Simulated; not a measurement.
# TeRb2Cl6, a composed functional: a self-consistent calculation at fixed positions

Program: an electronic-structure code (development build), plane waves with its own PAW datasets. The cell is strained, with displaced atoms. It was generated, and needn't be a real material.

## Input

Lengths are in Å, energies in eV and positions fractional. Keys for the starting density, mixing and convergence are left out.

```yaml
crystal:
  lattice:
    - [0.015785, 5.362179, 5.173308]
    - [5.258186, 0.135294, 5.053799]
    - [5.340082, 5.324566, 0.053399]
  atoms:
    - { symbol: Te, position: [0.010484, 0.983477, 0.993557] }
    - { symbol: Rb, position: [0.251117, 0.207517, 0.246195] }
    - { symbol: Rb, position: [0.754749, 0.731567, 0.769272] }
    - { symbol: Cl, position: [0.754451, 0.259587, 0.239551] }
    - { symbol: Cl, position: [0.239589, 0.760688, 0.257924] }
    - { symbol: Cl, position: [0.254927, 0.729791, 0.772784] }
    - { symbol: Cl, position: [0.725516, 0.272778, 0.749169] }
    - { symbol: Cl, position: [0.252736, 0.253338, 0.718603] }
    - { symbol: Cl, position: [0.74383, 0.765023, 0.250531] }
kpoints:
  mp_grid: { grid: [3, 3, 3], shift: [0.5, 0.5, 0.5] }
magnetization:
  spin_polarized: false
scf:
  occupations: { method: fermi_dirac }
  lower_state_search: "off"
hamiltonian:
  pseudopotentials: { kind: paw }
  xc: { exchange: { rpbe: 0.81, pbe: 0.19 }, correlation: lda }
basis:
  ecutwfc: 420
```

## Result

- Free energy: -20292.6367 eV per cell, -2254.7374 eV per atom (its zero depends on the PAW datasets)
- Energy extrapolated to zero smearing: -20292.6367 eV per cell
- Valence electrons: 76
- k-points at the start of the run: 14
- Spin: not polarised

Electrons near each atom are the smooth valence density's integral over a sphere (radii in Å: Te 1.40, Rb 1.40, Cl 1.28). The spheres may overlap, only waves up to 11 Å⁻¹ are summed, and the values aren't ionic charges.

| Atom | Electrons |
|---|---|
| Te 1 | 13.75 |
| Rb 2 | 7.44 |
| Rb 3 | 7.44 |
| Cl 4 | 6.19 |
| Cl 5 | 6.20 |
| Cl 6 | 6.22 |
| Cl 7 | 6.18 |
| Cl 8 | 6.21 |
| Cl 9 | 6.24 |

Long-wave Fourier components of the smooth valence density, as the integral over the cell of the density times exp(-iG·r), in electrons:

| h k l | d, Å | Re | Im |
|---|---|---|---|
| 1 1 1 | 6.100 | 12.2 | 0.75 |
| 1 0 0 | 6.079 | 12.7 | -0.83 |
| 0 0 1 | 6.015 | 14.1 | 0.33 |
| 0 1 0 | 5.892 | 13.1 | 1.34 |
| 0 1 1 | 5.290 | 10.8 | -0.98 |
| 1 0 1 | 5.273 | 10.8 | 0.03 |
| 1 1 0 | 5.084 | 10.9 | -1.15 |
| 1 1 2 | 3.770 | 11.6 | 4.44 |
| 2 1 1 | 3.723 | 11.9 | -0.74 |
| 1 -1 0 | 3.700 | 11.8 | -4.76 |
| 1 0 -1 | 3.690 | 12.0 | 1.05 |
| 1 2 1 | 3.642 | 11.0 | 4.04 |
| 0 1 -1 | 3.600 | 11.5 | 5.80 |
| 2 1 2 | 3.213 | 15.0 | 0.82 |

This state isn't known to be the ground state.
